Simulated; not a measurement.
# Pb2Cl2As2H2, r2SCANh: a self-consistent calculation at fixed positions

Program: an electronic-structure code (development build), plane waves with its own PAW datasets. The cell is a known structure type with other elements put in, then strained and with its atoms displaced. It was generated, and needn't be a real material.

## Input

Lengths are in Å, energies in eV and positions fractional. Keys for the starting density, mixing and convergence are left out.

```yaml
crystal:
  lattice:
    - [-0.062679, 4.324333, -0.143904]
    - [5.66085, -2.247165, 0.217424]
    - [-2.402312, 2.426375, -6.878236]
  atoms:
    - { symbol: Pb, position: [0.175599, 0.094901, 0.756179] }
    - { symbol: Pb, position: [0.838946, 0.90355, 0.236395] }
    - { symbol: Cl, position: [0.43949, 0.675297, 0.808835] }
    - { symbol: Cl, position: [0.566059, 0.324654, 0.190621] }
    - { symbol: As, position: [0.190517, 0.799283, 0.40912] }
    - { symbol: As, position: [0.796286, 0.196095, 0.5972] }
    - { symbol: H, position: [0.108842, 0.625464, 0.406141] }
    - { symbol: H, position: [0.887669, 0.373728, 0.588244] }
kpoints:
  mp_grid: { grid: [3, 2, 2], shift: [0, 0, 0] }
magnetization:
  spin_polarized: false
scf:
  occupations: { method: fermi_dirac, width: 0.0354 }
hamiltonian:
  pseudopotentials: { kind: paw }
  xc: r2scanh
basis:
  ecutwfc: 500
```

## Result

The hybrid ran on the mesh above. Its free energy and density were then corrected to a 5×4×3 mesh, by adding the change that an r2SCAN run showed between the two meshes.

- Free energy: -35754.2252 eV per cell, -4469.2781 eV per atom (its zero depends on the PAW datasets)
- Valence electrons: 74
- k-points at the start of the run: 8
- Spin: not polarised

Electrons near each atom are the smooth valence density's integral over a sphere (radii in Å: Pb 1.40, Cl 1.28, As 1.40, H 0.66). The spheres may overlap, only waves up to 11 Å⁻¹ are summed, and the values aren't ionic charges.

| Atom | Electrons |
|---|---|
| Pb 1 | 12.14 |
| Pb 2 | 12.06 |
| Cl 3 | 6.16 |
| Cl 4 | 6.15 |
| As 5 | 14.98 |
| As 6 | 14.96 |
| H 7 | 1.80 |
| H 8 | 1.54 |

Long-wave Fourier components of the smooth valence density, as its integral over the cell times exp(-iG·r), in electrons:

| h k l | d, Å | Re | Im |
|---|---|---|---|
| 0 0 1 | 6.732 | -18.2 | 0.47 |
| 0 1 0 | 5.268 | 20.1 | 0.21 |
| 0 1 -1 | 5.115 | -23.6 | -0.52 |
| 1 -1 1 | 4.057 | 9.36 | 0.00 |
| 1 0 0 | 3.900 | 9.16 | 0.04 |
| 1 0 1 | 3.750 | -3.24 | -0.79 |
| 1 -1 0 | 3.646 | -2.88 | -1.30 |
| 0 1 1 | 3.581 | 9.38 | 0.28 |
| 0 1 -2 | 3.439 | 15.2 | 1.78 |
| 0 0 2 | 3.366 | -13.7 | -1.09 |
| 1 -1 2 | 3.326 | -14.4 | 0.02 |
| 1 0 -1 | 3.093 | -13.1 | 1.31 |
| 1 0 2 | 2.879 | 21.6 | 0.00 |
| 1 -2 1 | 2.858 | 23.5 | -0.20 |

This state isn't known to be the ground state.
